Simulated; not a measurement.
# Ru4B6, r2SCAN: a self-consistent calculation at fixed positions

Program: an electronic-structure code (development build), plane waves with its own PAW datasets. The cell is strained, with displaced atoms. It was generated, and needn't be a real material.

## Input

Lengths are in Å, energies in eV and positions fractional. Keys for the starting density, mixing and convergence are left out.

```yaml
crystal:
  lattice:
    - [1.420222, 2.477145, 0.003337]
    - [-1.412952, 2.472948, 0.022072]
    - [-0.082626, 0.064701, 12.644272]
  atoms:
    - { symbol: Ru, position: [0.326479, 0.319622, 0.147695] }
    - { symbol: Ru, position: [0.614145, 0.711033, 0.634942] }
    - { symbol: Ru, position: [0.384431, 0.269306, 0.353568] }
    - { symbol: Ru, position: [0.676527, 0.680766, 0.863804] }
    - { symbol: B, position: [0.336449, 0.330543, 0.983039] }
    - { symbol: B, position: [0.620959, 0.696237, 0.4678] }
    - { symbol: B, position: [0.349206, 0.298467, 0.531302] }
    - { symbol: B, position: [0.632895, 0.730227, 0.030273] }
    - { symbol: B, position: [0.358569, 0.340137, 0.753171] }
    - { symbol: B, position: [0.641714, 0.671575, 0.24844] }
kpoints:
  mp_grid: { grid: [7, 7, 2], shift: [0.5, 0.5, 0.0] }
magnetization:
  spin_polarized: false
scf:
  occupations: { method: methfessel_paxton, width: 0.0983 }
  lower_state_search: "off"
hamiltonian:
  pseudopotentials: { kind: paw }
  xc: r2scan
basis:
  ecutwfc: 500
```

## Result

- Free energy: -24503.6479 eV per cell, -2450.3648 eV per atom (its zero depends on the PAW datasets)
- Energy extrapolated to zero smearing: -24503.6481 eV per cell
- Valence electrons: 82
- k-points at the start of the run: 50
- Spin: not polarised

Electrons near each atom are the smooth valence density's integral over a sphere (radii in Å: Ru 1.40, B 1.15). The spheres may overlap, only waves up to 11 Å⁻¹ are summed, and the values aren't ionic charges.

| Atom | Electrons |
|---|---|
| Ru 1 | 16.09 |
| Ru 2 | 15.99 |
| Ru 3 | 16.03 |
| Ru 4 | 15.83 |
| B 5 | 3.63 |
| B 6 | 3.52 |
| B 7 | 3.63 |
| B 8 | 3.64 |
| B 9 | 3.18 |
| B 10 | 3.61 |

Long-wave Fourier components of the smooth valence density, as its integral over the cell times exp(-iG·r), in electrons:

| h k l | d, Å | Re | Im |
|---|---|---|---|
| 0 0 1 | 12.643 | -0.06 | -1.67 |
| 0 0 2 | 6.322 | -7.09 | -0.29 |
| 0 0 3 | 4.214 | -0.14 | 4.25 |
| 0 0 4 | 3.161 | -29.2 | -0.53 |
| 0 0 5 | 2.529 | 1.24 | 1.22 |
| 1 1 0 | 2.475 | -20.6 | -0.42 |
| 1 0 0 | 2.462 | -22.5 | -0.22 |
| 0 1 0 | 2.455 | -11.4 | -0.04 |
| 1 1 1 | 2.434 | 16.1 | 1.76 |
| 1 1 -1 | 2.424 | -18.4 | -0.46 |
| 1 0 -1 | 2.420 | 19.4 | -0.47 |
| 0 1 1 | 2.418 | -22.4 | -0.38 |
| 1 0 1 | 2.414 | -13.4 | 0.78 |
| 0 1 -1 | 2.403 | 17.7 | 0.73 |

This state isn't known to be the ground state.
